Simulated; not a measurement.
# Al4Ag4, a composed functional: a self-consistent calculation at fixed positions

Program: an electronic-structure code (development build), plane waves with its own PAW datasets. The cell is a slab in vacuum. It was generated, and needn't be a real material.

## Input

Lengths are in Å, energies in eV and positions fractional. Keys for the starting density, mixing and convergence are left out.

```yaml
crystal:
  lattice:
    - [2.948352, 0.0, 0.0]
    - [0.016489, 9.505349, 0.0]
    - [0.0, 0.0, 19.9264139]
  atoms:
    - { symbol: Al, position: [0.524428, 0.059439, 0.43041128] }
    - { symbol: Al, position: [0.957944, 0.992987, 0.54692083] }
    - { symbol: Al, position: [0.950297, 0.786393, 0.43098353] }
    - { symbol: Al, position: [0.483115, 0.737531, 0.57343052] }
    - { symbol: Ag, position: [0.438901, 0.5795, 0.44547038] }
    - { symbol: Ag, position: [0.063142, 0.495274, 0.54695513] }
    - { symbol: Ag, position: [0.920479, 0.293496, 0.42656948] }
    - { symbol: Ag, position: [0.417475, 0.220815, 0.56023914] }
kpoints:
  mp_grid: { grid: [6, 2, 1], shift: [0.0, 0.5, 0.0] }
magnetization:
  spin_polarized: false
scf:
  occupations: { method: fermi_dirac, width: 0.1226 }
  lower_state_search: "off"
hamiltonian:
  pseudopotentials: { kind: paw }
  xc:
    exchange: { pbe: { weight: 1.0, kappa: 1.113, mu: 0.2471 } }
    correlation: pbesol
efield:
  axis: 3
  dipole_correction: true
basis:
  ecutwfc: 420
```

## Result

- Free energy: -32684.0348 eV per cell, -4085.5043 eV per atom (its zero depends on the PAW datasets)
- Energy extrapolated to zero smearing: -32683.9391 eV per cell
- Valence electrons: 88
- k-points at the start of the run: 6
- Spin: not polarised

Electrons near each atom are the smooth valence density's integral over a sphere (radii in Å: Al 1.40, Ag 1.40). The spheres may overlap, only waves up to 11 Å⁻¹ are summed, and the values aren't ionic charges.

| Atom | Electrons |
|---|---|
| Al 1 | 1.98 |
| Al 2 | 2.03 |
| Al 3 | 2.04 |
| Al 4 | 1.86 |
| Ag 5 | 18.28 |
| Ag 6 | 18.16 |
| Ag 7 | 18.03 |
| Ag 8 | 18.06 |

Long-wave Fourier components of the smooth valence density, as its integral over the cell times exp(-iG·r), in electrons:

| h k l | d, Å | Re | Im |
|---|---|---|---|
| 0 0 1 | 19.926 | -80.6 | -2.58 |
| 0 0 2 | 9.963 | 60.5 | 3.86 |
| 0 1 0 | 9.505 | -30.4 | -23.0 |
| 0 1 1 | 8.579 | 30.0 | 23.5 |
| 0 1 -1 | 8.579 | 27.2 | 17.8 |
| 0 1 2 | 6.878 | -26.6 | -19.3 |
| 0 1 -2 | 6.878 | -20.3 | -9.20 |
| 0 0 3 | 6.642 | -33.4 | -3.11 |
| 0 1 3 | 5.445 | 21.3 | 11.3 |
| 0 1 -3 | 5.445 | 10.3 | -0.69 |
| 0 0 4 | 4.982 | 5.69 | 0.47 |
| 0 2 0 | 4.753 | -4.17 | -10.4 |
| 0 2 1 | 4.623 | 3.66 | 12.1 |
| 0 2 -1 | 4.623 | 1.83 | 7.71 |

This state isn't known to be the ground state.
